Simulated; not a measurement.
# La2Fe2As2O2Cs2H2, r2SCAN: a self-consistent calculation at fixed positions

Program: an electronic-structure code (development build), plane waves with its own PAW datasets. The cell is a stack of two films. It was generated, and needn't be a real material.

## Input

Lengths are in Å, energies in eV and positions fractional. Keys for the starting density, mixing and convergence are left out.

```yaml
crystal:
  lattice:
    - [4.384751, 0.012753, -0.033235]
    - [0.012753, 4.324482, 0.041747]
    - [-0.117841, 0.148023, 15.272898]
  atoms:
    - { symbol: La, position: [0.50528, 0.164873, 0.10994] }
    - { symbol: La, position: [0.984484, 0.665239, 0.479157] }
    - { symbol: Fe, position: [0.999598, 0.152081, 0.294631] }
    - { symbol: Fe, position: [0.490741, 0.66313, 0.292652] }
    - { symbol: As, position: [0.491103, 0.168917, 0.37417] }
    - { symbol: As, position: [0.984553, 0.674212, 0.216568] }
    - { symbol: O, position: [0.985072, 0.165517, 0.036879] }
    - { symbol: O, position: [0.490319, 0.66355, 0.034064] }
    - { symbol: Cs, position: [0.308345, 0.973149, 0.647312] }
    - { symbol: Cs, position: [0.83523, 0.474908, 0.878659] }
    - { symbol: H, position: [0.825694, 0.480965, 0.648162] }
    - { symbol: H, position: [0.300865, 0.977667, 0.883125] }
kpoints:
  mp_grid: { grid: [4, 4, 2], shift: [0.5, 0.5, 0.0] }
magnetization:
  spin_polarized: false
scf:
  occupations: { method: fermi_dirac }
  lower_state_search: "off"
hamiltonian:
  pseudopotentials: { kind: paw }
  xc: r2scan
basis:
  ecutwfc: 500
```

## Result

- Free energy: -43771.2293 eV per cell, -3647.6024 eV per atom (its zero depends on the PAW datasets)
- Energy extrapolated to zero smearing: -43771.0419 eV per cell
- Valence electrons: 116
- k-points at the start of the run: 16
- Spin: not polarised

Electrons near each atom are the smooth valence density's integral over a sphere (radii in Å: La 1.40, Fe 1.40, As 1.40, O 0.95, Cs 1.40, H 0.66). The spheres may overlap, only waves up to 11 Å⁻¹ are summed, and the values aren't ionic charges.

| Atom | Electrons |
|---|---|
| La 1 | 8.16 |
| La 2 | 8.13 |
| Fe 3 | 15.58 |
| Fe 4 | 15.58 |
| As 5 | 14.14 |
| As 6 | 14.13 |
| O 7 | 5.49 |
| O 8 | 5.47 |
| Cs 9 | 6.70 |
| Cs 10 | 6.68 |
| H 11 | 0.60 |
| H 12 | 0.53 |

Long-wave Fourier components of the smooth valence density, as its integral over the cell times exp(-iG·r), in electrons:

| h k l | d, Å | Re | Im |
|---|---|---|---|
| 0 0 1 | 15.269 | -5.13 | -51.8 |
| 0 0 2 | 7.635 | -19.3 | 12.9 |
| 0 0 3 | 5.090 | 22.8 | 12.0 |
| 1 0 0 | 4.384 | 0.88 | 0.45 |
| 0 1 0 | 4.324 | 1.01 | 0.70 |
| 1 0 -1 | 4.231 | 1.49 | 4.84 |
| 1 0 1 | 4.197 | 3.10 | 5.71 |
| 0 1 1 | 4.182 | -4.67 | -1.46 |
| 0 1 -1 | 4.139 | -5.84 | 0.34 |
| 1 0 -2 | 3.828 | -1.16 | 7.30 |
| 0 0 4 | 3.817 | 4.05 | -18.5 |
| 0 1 2 | 3.794 | 10.1 | -8.16 |
| 1 0 2 | 3.777 | -10.0 | -4.84 |
| 0 1 -2 | 3.731 | -8.17 | -4.47 |

This state isn't known to be the ground state.
